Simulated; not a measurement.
# Y4Ba4Fe8O20, r2SCAN: a self-consistent calculation at fixed positions

Program: an electronic-structure code (development build), plane waves with its own PAW datasets. The cell is a slab in vacuum. It was generated, and needn't be a real material.

## Input

Lengths are in Å, energies in eV and positions fractional. Keys for the starting density, mixing and convergence are left out.

```yaml
crystal:
  lattice:
    - [4.047933, 0.0, 0.0]
    - [-0.015876, -7.520884, 0.0]
    - [0.0, 0.0, 25.454047]
  atoms:
    - { symbol: "Y", position: [0.020455, 0.478348, 0.044937] }
    - { symbol: "Y", position: [0.038738, 0.49524, 0.185892] }
    - { symbol: "Y", position: [0.018003, 0.51298, 0.344077] }
    - { symbol: "Y", position: [0.982835, 0.53241, 0.488029] }
    - { symbol: Ba, position: [0.980786, 0.98388, 0.02747] }
    - { symbol: Ba, position: [0.010366, 0.025915, 0.189156] }
    - { symbol: Ba, position: [0.99448, 0.03603, 0.343262] }
    - { symbol: Ba, position: [0.006807, 0.031808, 0.487125] }
    - { symbol: Fe, position: [0.530189, 0.267964, 0.117388] }
    - { symbol: Fe, position: [0.539735, 0.30491, 0.2602] }
    - { symbol: Fe, position: [0.565929, 0.304698, 0.410003] }
    - { symbol: Fe, position: [0.536928, 0.279171, 0.563922] }
    - { symbol: Fe, position: [0.528692, 0.737056, 0.117499] }
    - { symbol: Fe, position: [0.557693, 0.765503, 0.259264] }
    - { symbol: Fe, position: [0.50744, 0.769369, 0.415264] }
    - { symbol: Fe, position: [0.528982, 0.771101, 0.566179] }
    - { symbol: O, position: [0.561474, 0.010916, 0.116873] }
    - { symbol: O, position: [0.522324, 0.005826, 0.267625] }
    - { symbol: O, position: [0.526207, 0.030851, 0.415088] }
    - { symbol: O, position: [0.470844, 0.02809, 0.568269] }
    - { symbol: O, position: [0.489422, 0.31399, 0.035371] }
    - { symbol: O, position: [0.541742, 0.318348, 0.188463] }
    - { symbol: O, position: [0.498007, 0.323799, 0.333515] }
    - { symbol: O, position: [0.541116, 0.335566, 0.489205] }
    - { symbol: O, position: [0.502431, 0.680605, 0.041615] }
    - { symbol: O, position: [0.50568, 0.68737, 0.186902] }
    - { symbol: O, position: [0.543033, 0.720449, 0.336026] }
    - { symbol: O, position: [0.568583, 0.718354, 0.489099] }
    - { symbol: O, position: [0.014507, 0.321869, 0.113921] }
    - { symbol: O, position: [0.976595, 0.323947, 0.269658] }
    - { symbol: O, position: [0.021551, 0.354411, 0.410722] }
    - { symbol: O, position: [0.012482, 0.35334, 0.564686] }
    - { symbol: O, position: [0.980746, 0.673796, 0.114323] }
    - { symbol: O, position: [0.993857, 0.696085, 0.257678] }
    - { symbol: O, position: [0.9782, 0.702686, 0.415806] }
    - { symbol: O, position: [0.01318, 0.739614, 0.575393] }
kpoints:
  mp_grid: { grid: [5, 3, 1], shift: [0.0, 0.5, 0.0] }
magnetization:
  spin_polarized: false
scf:
  occupations: { method: fermi_dirac, width: 0.0111 }
  lower_state_search: "off"
hamiltonian:
  pseudopotentials: { kind: paw }
  xc: r2scan
basis:
  ecutwfc: 500
```

## Result

- Free energy: -86569.1429 eV per cell, -2404.6984 eV per atom (its zero depends on the PAW datasets)
- Energy extrapolated to zero smearing: -86569.1323 eV per cell
- Valence electrons: 332
- k-points at the start of the run: 8
- Spin: not polarised

Electrons near each atom are the smooth valence density's integral over a sphere (radii in Å: Y 1.40, Ba 1.40, Fe 1.40, O 0.95). The spheres may overlap, only waves up to 11 Å⁻¹ are summed, and the values aren't ionic charges.

| Atom | Electrons |
|---|---|
| Y 1 | 8.95 |
| Y 2 | 8.95 |
| Y 3 | 8.97 |
| Y 4 | 8.94 |
| Ba 5 | 7.28 |
| Ba 6 | 7.39 |
| Ba 7 | 7.39 |
| Ba 8 | 7.36 |
| Fe 9 | 16.21 |
| Fe 10 | 16.56 |
| Fe 11 | 16.05 |
| Fe 12 | 15.68 |
| Fe 13 | 16.32 |
| Fe 14 | 16.42 |
| Fe 15 | 16.00 |
| Fe 16 | 15.60 |
| O 17 | 5.65 |
| O 18 | 5.66 |
| O 19 | 5.68 |
| O 20 | 5.59 |
| O 21 | 5.62 |
| O 22 | 5.81 |
| O 23 | 5.73 |
| O 24 | 5.69 |
| O 25 | 5.61 |
| O 26 | 5.76 |
| O 27 | 5.65 |
| O 28 | 5.72 |
| O 29 | 5.77 |
| O 30 | 5.74 |
| O 31 | 5.79 |
| O 32 | 5.57 |
| O 33 | 5.73 |
| O 34 | 5.68 |
| O 35 | 5.72 |
| O 36 | 5.52 |

Long-wave Fourier components of the smooth valence density, as the integral over the cell of the density times exp(-iG·r), in electrons:

| h k l | d, Å | Re | Im |
|---|---|---|---|
| 0 0 1 | 25.454 | -60.6 | -156 |
| 0 0 2 | 12.727 | 35.6 | -38.1 |
| 0 0 3 | 8.485 | -33.8 | -13.0 |
| 0 1 0 | 7.521 | -28.9 | -0.28 |
| 0 1 1 | 7.213 | -2.72 | 15.9 |
| 0 1 -1 | 7.213 | 1.30 | -21.0 |
| 0 1 2 | 6.475 | -1.44 | 3.52 |
| 0 1 -2 | 6.475 | -2.83 | -0.89 |
| 0 0 4 | 6.364 | -7.70 | -39.0 |
| 0 1 3 | 5.628 | 2.48 | 6.75 |
| 0 1 -3 | 5.628 | 3.81 | -10.9 |
| 0 0 5 | 5.091 | 9.46 | 2.50 |
| 0 1 4 | 4.858 | -4.57 | 2.78 |
| 0 1 -4 | 4.858 | 1.77 | -0.35 |

This state isn't known to be the ground state. Spin polarisation was switched off, and a magnetic state may lie much lower.
